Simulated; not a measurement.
# Sc3SnB, a composed functional: a self-consistent calculation at fixed positions

Program: an electronic-structure code (development build), plane waves with its own PAW datasets. The cell is strained, with displaced atoms. It was generated, and needn't be a real material.

## Input

Lengths are in Å, energies in eV and positions fractional. Keys for the starting density, mixing and convergence are left out.

```yaml
crystal:
  lattice:
    - [4.637015, -0.002103, 0.006324]
    - [-0.002103, 4.645957, 0.007094]
    - [0.006324, 0.007094, 4.657325]
  atoms:
    - { symbol: Sc, position: [0.01145, 0.493334, 0.488866] }
    - { symbol: Sc, position: [0.499315, 0.001253, 0.505256] }
    - { symbol: Sc, position: [0.494307, 0.503363, 0.972389] }
    - { symbol: Sn, position: [0.983501, 0.00242, 0.002988] }
    - { symbol: B, position: [0.496523, 0.506157, 0.481542] }
kpoints:
  mp_grid: { grid: [4, 4, 4], shift: [0.5, 0.0, 0.0] }
magnetization:
  spin_polarized: false
scf:
  occupations: { method: fermi_dirac, width: 0.0421 }
  lower_state_search: "off"
hamiltonian:
  pseudopotentials: { kind: paw }
  xc: { exchange: { rpw86: 0.3, rpbe: 0.7 }, correlation: pbe }
basis:
  ecutwfc: 420
```

## Result

- Free energy: -12639.7981 eV per cell, -2527.9596 eV per atom (its zero depends on the PAW datasets)
- Energy extrapolated to zero smearing: -12639.7938 eV per cell
- Valence electrons: 50
- k-points at the start of the run: 32
- Spin: not polarised

Electrons near each atom are the smooth valence density's integral over a sphere (radii in Å: Sc 1.40, Sn 1.40, B 1.15). The spheres may overlap, only waves up to 11 Å⁻¹ are summed, and the values aren't ionic charges.

| Atom | Electrons |
|---|---|
| Sc 1 | 9.62 |
| Sc 2 | 9.61 |
| Sc 3 | 9.61 |
| Sn 4 | 12.31 |
| B 5 | 2.96 |

Long-wave Fourier components of the smooth valence density, as its integral over the cell times exp(-iG·r), in electrons:

| h k l | d, Å | Re | Im |
|---|---|---|---|
| 0 0 1 | 4.657 | 0.00 | 0.68 |
| 0 1 0 | 4.646 | 0.10 | -0.31 |
| 1 0 0 | 4.637 | 0.02 | 0.12 |
| 0 1 1 | 3.294 | 3.91 | -0.17 |
| 1 0 1 | 3.291 | 3.96 | -0.60 |
| 0 1 -1 | 3.284 | 3.97 | 0.72 |
| 1 -1 0 | 3.284 | 3.82 | 2.25 |
| 1 0 -1 | 3.281 | 3.91 | 3.08 |
| 1 1 0 | 3.280 | 3.82 | 1.09 |
| 1 1 1 | 2.687 | 23.1 | 1.48 |
| 1 -1 -1 | 2.684 | 23.0 | -0.40 |
| 1 -1 1 | 2.683 | 23.1 | 1.45 |
| 1 1 -1 | 2.677 | 23.0 | -0.38 |
| 0 0 2 | 2.329 | 21.5 | 1.92 |

This state isn't known to be the ground state.
